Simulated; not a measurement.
# Re2Ti2, a composed functional: a self-consistent calculation at fixed positions

Program: an electronic-structure code (development build), plane waves with its own PAW datasets. The cell is a slab in vacuum. It was generated, and needn't be a real material.

## Input

Lengths are in Å, energies in eV and positions fractional. Keys for the starting density, mixing and convergence are left out.

```yaml
crystal:
  lattice:
    - [3.14321, 0.0, 0.0]
    - [-0.045366, 3.059578, 0.0]
    - [0.0, 0.0, 13.68323]
  atoms:
    - { symbol: Re, position: [0.975873, 0.013814, 0.055391] }
    - { symbol: Re, position: [0.062778, 0.964602, 0.274103] }
    - { symbol: Ti, position: [0.546471, 0.506872, 0.169969] }
    - { symbol: Ti, position: [0.543006, 0.441063, 0.387847] }
kpoints:
  mp_grid: { grid: [6, 6, 1], shift: [0.5, 0.5, 0.0] }
magnetization:
  spin_polarized: false
scf:
  occupations: { method: fermi_dirac }
  lower_state_search: "off"
hamiltonian:
  pseudopotentials: { kind: paw }
  xc:
    exchange: { pbe: { weight: 1.0, kappa: 1.218, mu: 0.1991 } }
    correlation: { pbe: { weight: 1.0, beta: 0.0396 } }
basis:
  ecutwfc: 420
```

## Result

- Free energy: -26731.3075 eV per cell, -6682.8269 eV per atom (its zero depends on the PAW datasets)
- Energy extrapolated to zero smearing: -26731.2082 eV per cell
- Valence electrons: 54
- k-points at the start of the run: 18
- Spin: not polarised

Electrons near each atom are the smooth valence density's integral over a sphere (radii in Å: Re 1.40, Ti 1.40). The spheres may overlap, only waves up to 11 Å⁻¹ are summed, and the values aren't ionic charges.

| Atom | Electrons |
|---|---|
| Re 1 | 13.47 |
| Re 2 | 13.88 |
| Ti 3 | 11.53 |
| Ti 4 | 10.93 |

Long-wave Fourier components of the smooth valence density, as its integral over the cell times exp(-iG·r), in electrons:

| h k l | d, Å | Re | Im |
|---|---|---|---|
| 0 0 1 | 13.683 | 8.24 | -37.1 |
| 0 0 2 | 6.842 | -6.66 | -3.04 |
| 0 0 3 | 4.561 | 6.26 | -7.09 |
| 0 0 4 | 3.421 | -2.04 | -4.92 |
| 1 0 0 | 3.143 | 2.00 | 2.13 |
| 1 0 1 | 3.063 | 8.82 | 1.57 |
| 1 0 -1 | 3.063 | 8.00 | 0.96 |
| 0 1 0 | 3.060 | 2.28 | -1.16 |
| 0 1 1 | 2.986 | 7.99 | 1.21 |
| 0 1 -1 | 2.986 | 7.75 | 1.15 |
| 1 0 2 | 2.856 | 3.22 | -0.89 |
| 1 0 -2 | 2.856 | 0.01 | 6.72 |
| 0 1 2 | 2.793 | 3.20 | -5.78 |
| 0 1 -2 | 2.793 | -0.33 | 0.58 |

This state isn't known to be the ground state.
